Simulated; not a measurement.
# As6KAgRb2, a composed functional: a self-consistent calculation at fixed positions

Program: an electronic-structure code (development build), plane waves with its own PAW datasets. The cell is a known structure type with other elements put in, then strained and with its atoms displaced. It was generated, and needn't be a real material.

## Input

Lengths are in Å, energies in eV and positions fractional. Keys for the starting density, mixing and convergence are left out.

```yaml
crystal:
  lattice:
    - [-0.004761, 5.122478, 5.089131]
    - [5.029751, 0.103417, 4.980953]
    - [5.092737, 5.077286, 0.040431]
  atoms:
    - { symbol: As, position: [0.778837, 0.254693, 0.222659] }
    - { symbol: As, position: [0.230834, 0.757276, 0.244023] }
    - { symbol: As, position: [0.242511, 0.766108, 0.768866] }
    - { symbol: As, position: [0.763884, 0.235475, 0.778084] }
    - { symbol: As, position: [0.229677, 0.22993, 0.757453] }
    - { symbol: As, position: [0.770133, 0.770485, 0.231465] }
    - { symbol: K, position: [0.488572, 0.516371, 0.486951] }
    - { symbol: Ag, position: [0.005343, 0.995798, 0.004435] }
    - { symbol: Rb, position: [0.234362, 0.243186, 0.253143] }
    - { symbol: Rb, position: [0.76569, 0.736816, 0.744067] }
kpoints:
  mp_grid: { grid: [2, 2, 2], shift: [0, 0, 0] }
magnetization:
  spin_polarized: false
scf:
  occupations: { method: cold, width: 0.0552 }
hamiltonian:
  pseudopotentials: { kind: paw }
  xc:
    exchange: hjs_pbesol
    correlation: pbesol
    exx: { coeff: 0.308, omega: 0.202 }
basis:
  ecutwfc: 420
```

## Result

The hybrid ran on the mesh above. Its free energy and density were then corrected to a 3×3×3 mesh, by adding the change that a PBEsol run showed between the two meshes.

- Free energy: -44517.8428 eV per cell, -4451.7843 eV per atom (its zero depends on the PAW datasets)
- Valence electrons: 136
- k-points at the start of the run: 8
- Spin: not polarised

Electrons near each atom are the smooth valence density's integral over a sphere (radii in Å: As 1.40, K 1.40, Ag 1.40, Rb 1.40). The spheres may overlap, only waves up to 11 Å⁻¹ are summed, and the values aren't ionic charges.

| Atom | Electrons |
|---|---|
| As 1 | 13.81 |
| As 2 | 13.90 |
| As 3 | 13.85 |
| As 4 | 13.82 |
| As 5 | 13.90 |
| As 6 | 13.89 |
| K 7 | 8.25 |
| Ag 8 | 18.97 |
| Rb 9 | 7.49 |
| Rb 10 | 7.49 |

Long-wave Fourier components of the smooth valence density, as its integral over the cell times exp(-iG·r), in electrons:

| h k l | d, Å | Re | Im |
|---|---|---|---|
| 1 0 0 | 5.883 | 19.9 | -1.25 |
| 1 1 1 | 5.875 | 18.7 | -1.17 |
| 0 0 1 | 5.812 | 17.7 | -1.13 |
| 0 1 0 | 5.716 | 15.1 | 1.17 |
| 0 1 1 | 5.063 | 35.9 | -0.47 |
| 1 0 1 | 5.046 | 35.9 | 1.18 |
| 1 1 0 | 5.013 | 36.0 | -3.48 |
| 2 1 1 | 3.610 | 8.82 | -3.80 |
| 1 1 2 | 3.595 | 8.81 | 6.09 |
| 1 0 -1 | 3.587 | 8.83 | 4.43 |
| 1 -1 0 | 3.553 | 7.99 | -0.24 |
| 1 2 1 | 3.538 | 8.84 | 3.80 |
| 0 1 -1 | 3.505 | 7.99 | -2.99 |
| 2 1 2 | 3.073 | 8.08 | -1.55 |

This state isn't known to be the ground state.
